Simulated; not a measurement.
# ONCH, r2SCAN: a self-consistent calculation at fixed positions

Program: an electronic-structure code (development build), plane waves with its own PAW datasets. The system is an isolated atom, molecule or cluster in a periodic box.

## Input

Lengths are in Å, energies in eV and positions fractional. Keys for the starting density, mixing and convergence are left out.

```yaml
crystal:
  lattice:
    - [10.782084, 0.0, 0.0]
    - [0.0, 10.603168, 0.0]
    - [0.0, 0.0, 11.83158]
  atoms:
    - { symbol: O, position: [0.450676907, 0.435061597, 0.592140075] }
    - { symbol: "N", position: [0.480013949, 0.539517709, 0.562810313] }
    - { symbol: C, position: [0.499890743, 0.564938403, 0.445442015], spin: 2.0 }
    - { symbol: H, position: [0.549323093, 0.488454339, 0.407859925] }
kpoints:
  mp_grid: { grid: [1, 1, 1], shift: [0.0, 0.0, 0.0] }
magnetization:
  spin_polarized: true
scf:
  occupations: { method: cold, width: 0.0398 }
hamiltonian:
  pseudopotentials: { kind: paw }
  xc: r2scan
basis:
  ecutwfc: 500
```

## Result

- Free energy: -1214.0046 eV per cell, -303.5011 eV per atom (its zero depends on the PAW datasets)
- Energy extrapolated to zero smearing: -1214.0046 eV per cell
- Valence electrons: 16
- k-points at the start of the run: 1
- Spin: collinear
- Total spin moment of the cell: about 2.0 μB

Electrons near each atom are the smooth valence density's integral over a sphere (radii in Å: O 0.95, N 1.02, C 1.06, H 0.66). The spheres may overlap, only waves up to 11 Å⁻¹ are summed, and the values aren't ionic charges. The spin moments are the program's own, from other spheres that don't overlap.

| Atom | Electrons | Spin moment, μB |
|---|---|---|
| O 1 | 5.93 | 0.36 |
| N 2 | 5.68 | 0.18 |
| C 3 | 3.99 | 0.18 |
| H 4 | 0.89 | 0.02 |

Long-wave Fourier components of the smooth valence density, as its integral over the cell times exp(-iG·r), in electrons:

| h k l | d, Å | Re | Im |
|---|---|---|---|
| 0 0 1 | 11.832 | -13.8 | 3.28 |
| 1 0 0 | 10.782 | -15.1 | -2.17 |
| 0 1 0 | 10.603 | -14.4 | 0.36 |
| 1 0 1 | 7.969 | 14.3 | -1.24 |
| 1 0 -1 | 7.969 | 11.7 | 4.88 |
| 0 1 1 | 7.896 | 13.8 | -3.52 |
| 0 1 -1 | 7.896 | 11.1 | 2.47 |
| 1 1 0 | 7.560 | 13.1 | 1.52 |
| 1 -1 0 | 7.560 | 14.1 | 2.34 |
| 1 1 1 | 6.371 | -13.7 | 1.39 |
| 1 1 -1 | 6.371 | -8.92 | -3.52 |
| 1 -1 1 | 6.371 | -12.1 | 0.97 |
| 1 -1 -1 | 6.371 | -12.2 | -5.31 |
| 0 0 2 | 5.916 | 8.28 | -5.21 |

This state isn't known to be the ground state.
